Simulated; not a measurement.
# Lu2B8, PBE: a self-consistent calculation at fixed positions

Program: an electronic-structure code (development build), plane waves with its own PAW datasets. The cell is disordered. It was generated, and needn't be a real material.

## Input

Lengths are in Å, energies in eV and positions fractional. Keys for the starting density, mixing and convergence are left out.

```yaml
crystal:
  lattice:
    - [4.750076, -0.143029, -0.067338]
    - [0.18365, 4.401844, 0.109164]
    - [0.002787, -0.688356, 4.777133]
  atoms:
    - { symbol: Lu, position: [0.977232, 0.371412, 0.301346] }
    - { symbol: Lu, position: [0.548654, 0.871812, 0.305782] }
    - { symbol: B, position: [0.929869, 0.089361, 0.783704] }
    - { symbol: B, position: [0.639356, 0.299427, 0.655124] }
    - { symbol: B, position: [0.279452, 0.101008, 0.967198] }
    - { symbol: B, position: [0.468149, 0.44407, 0.966874] }
    - { symbol: B, position: [0.341084, 0.662062, 0.697675] }
    - { symbol: B, position: [0.110343, 0.772828, 0.044761] }
    - { symbol: B, position: [0.75198, 0.69004, 0.727598] }
    - { symbol: B, position: [0.277466, 0.191677, 0.634154] }
kpoints:
  mp_grid: { grid: [4, 4, 4], shift: [0.0, 0.5, 0.5] }
magnetization:
  spin_polarized: false
scf:
  occupations: { method: fermi_dirac }
  lower_state_search: "off"
hamiltonian:
  pseudopotentials: { kind: paw }
  xc: pbe
basis:
  ecutwfc: 420
```

## Result

- Free energy: -30707.1493 eV per cell, -3070.7149 eV per atom (its zero depends on the PAW datasets)
- Energy extrapolated to zero smearing: -30707.0964 eV per cell
- Valence electrons: 74
- k-points at the start of the run: 32
- Spin: not polarised

Electrons near each atom are the smooth valence density's integral over a sphere (radii in Å: Lu 1.40, B 1.15). The spheres may overlap, only waves up to 11 Å⁻¹ are summed, and the values aren't ionic charges.

| Atom | Electrons |
|---|---|
| Lu 1 | 23.32 |
| Lu 2 | 23.39 |
| B 3 | 2.95 |
| B 4 | 3.35 |
| B 5 | 3.43 |
| B 6 | 3.19 |
| B 7 | 2.92 |
| B 8 | 2.92 |
| B 9 | 2.87 |
| B 10 | 3.28 |

Long-wave Fourier components of the smooth valence density, as the integral over the cell of the density times exp(-iG·r), in electrons:

| h k l | d, Å | Re | Im |
|---|---|---|---|
| 0 0 1 | 4.793 | -10.9 | -29.8 |
| 1 0 0 | 4.752 | -1.09 | 6.07 |
| 0 1 0 | 4.376 | 0.05 | -1.31 |
| 0 1 -1 | 3.440 | -1.01 | 0.80 |
| 1 0 -1 | 3.388 | -5.83 | -2.93 |
| 1 0 1 | 3.361 | 7.78 | -6.85 |
| 1 1 0 | 3.236 | -23.4 | -23.0 |
| 1 -1 0 | 3.203 | -18.6 | 24.0 |
| 0 1 1 | 3.057 | 1.17 | 0.65 |
| 1 1 -1 | 2.805 | 28.7 | -16.2 |
| 1 -1 1 | 2.768 | 30.5 | 11.4 |
| 1 1 1 | 2.574 | -9.87 | 29.2 |
| 1 -1 -1 | 2.569 | -14.7 | -28.7 |
| 0 0 2 | 2.396 | -23.2 | 16.2 |

This state isn't known to be the ground state.
